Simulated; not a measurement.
# Ge4Pr4, PBE: a self-consistent calculation at fixed positions

Program: an electronic-structure code (development build), plane waves with its own PAW datasets. The cell is a crystal's, with a point defect. It was generated, and needn't be a real material.

## Input

Lengths are in Å, energies in eV and positions fractional. Keys for the starting density, mixing and convergence are left out.

```yaml
crystal:
  lattice:
    - [4.455956, -0.018431, 0.068491]
    - [2.250837, -5.488946, -0.065269]
    - [-0.12443, -0.145766, -7.866749]
  atoms:
    - { symbol: Ge, position: [0.074485, 0.856052, 0.370328] }
    - { symbol: Ge, position: [0.085977, 0.848767, 0.852442] }
    - { symbol: Ge, position: [0.962315, 0.123264, 0.133291] }
    - { symbol: Pr, position: [0.910183, 0.150004, 0.614117] }
    - { symbol: Ge, position: [0.275326, 0.297057, 0.374098] }
    - { symbol: Pr, position: [0.350073, 0.277963, 0.865364] }
    - { symbol: Pr, position: [0.659099, 0.697295, 0.112328] }
    - { symbol: Pr, position: [0.599203, 0.759229, 0.609371] }
kpoints:
  mp_grid: { grid: [5, 4, 3], shift: [0.0, 0.5, 0.0] }
magnetization:
  spin_polarized: false
scf:
  occupations: { method: fermi_dirac }
  lower_state_search: "off"
hamiltonian:
  pseudopotentials: { kind: paw }
  xc: pbe
basis:
  ecutwfc: 420
```

## Result

- Free energy: -44918.0073 eV per cell, -5614.7509 eV per atom (its zero depends on the PAW datasets)
- Energy extrapolated to zero smearing: -44917.2996 eV per cell
- Valence electrons: 108
- k-points at the start of the run: 30
- Spin: not polarised

Electrons near each atom are the smooth valence density's integral over a sphere (radii in Å: Ge 1.40, Pr 1.40). The spheres may overlap, only waves up to 11 Å⁻¹ are summed, and the values aren't ionic charges.

| Atom | Electrons |
|---|---|
| Ge 1 | 13.26 |
| Ge 2 | 13.30 |
| Ge 3 | 13.03 |
| Pr 4 | 11.00 |
| Ge 5 | 12.71 |
| Pr 6 | 10.54 |
| Pr 7 | 10.43 |
| Pr 8 | 10.58 |

Long-wave Fourier components of the smooth valence density, as the integral over the cell of the density times exp(-iG·r), in electrons:

| h k l | d, Å | Re | Im |
|---|---|---|---|
| 0 0 1 | 7.860 | -2.79 | -2.33 |
| 0 1 0 | 5.477 | 21.6 | 0.79 |
| 0 1 1 | 4.573 | -4.46 | 1.86 |
| 0 1 -1 | 4.418 | 3.91 | 0.11 |
| 1 1 0 | 4.139 | 12.2 | -1.30 |
| 1 0 0 | 4.113 | 20.2 | -10.2 |
| 0 0 2 | 3.930 | -2.22 | 6.62 |
| 1 0 -1 | 3.710 | 2.89 | 10.2 |
| 1 1 -1 | 3.686 | 7.00 | -3.61 |
| 1 1 1 | 3.640 | 0.95 | -0.65 |
| 1 0 1 | 3.582 | -0.34 | -2.53 |
| 0 1 2 | 3.250 | -2.69 | -1.13 |
| 0 1 -2 | 3.139 | -1.64 | 1.51 |
| 1 0 -2 | 2.904 | -39.0 | -1.46 |

This state isn't known to be the ground state. Spin polarisation was switched off, and a magnetic state may lie much lower.
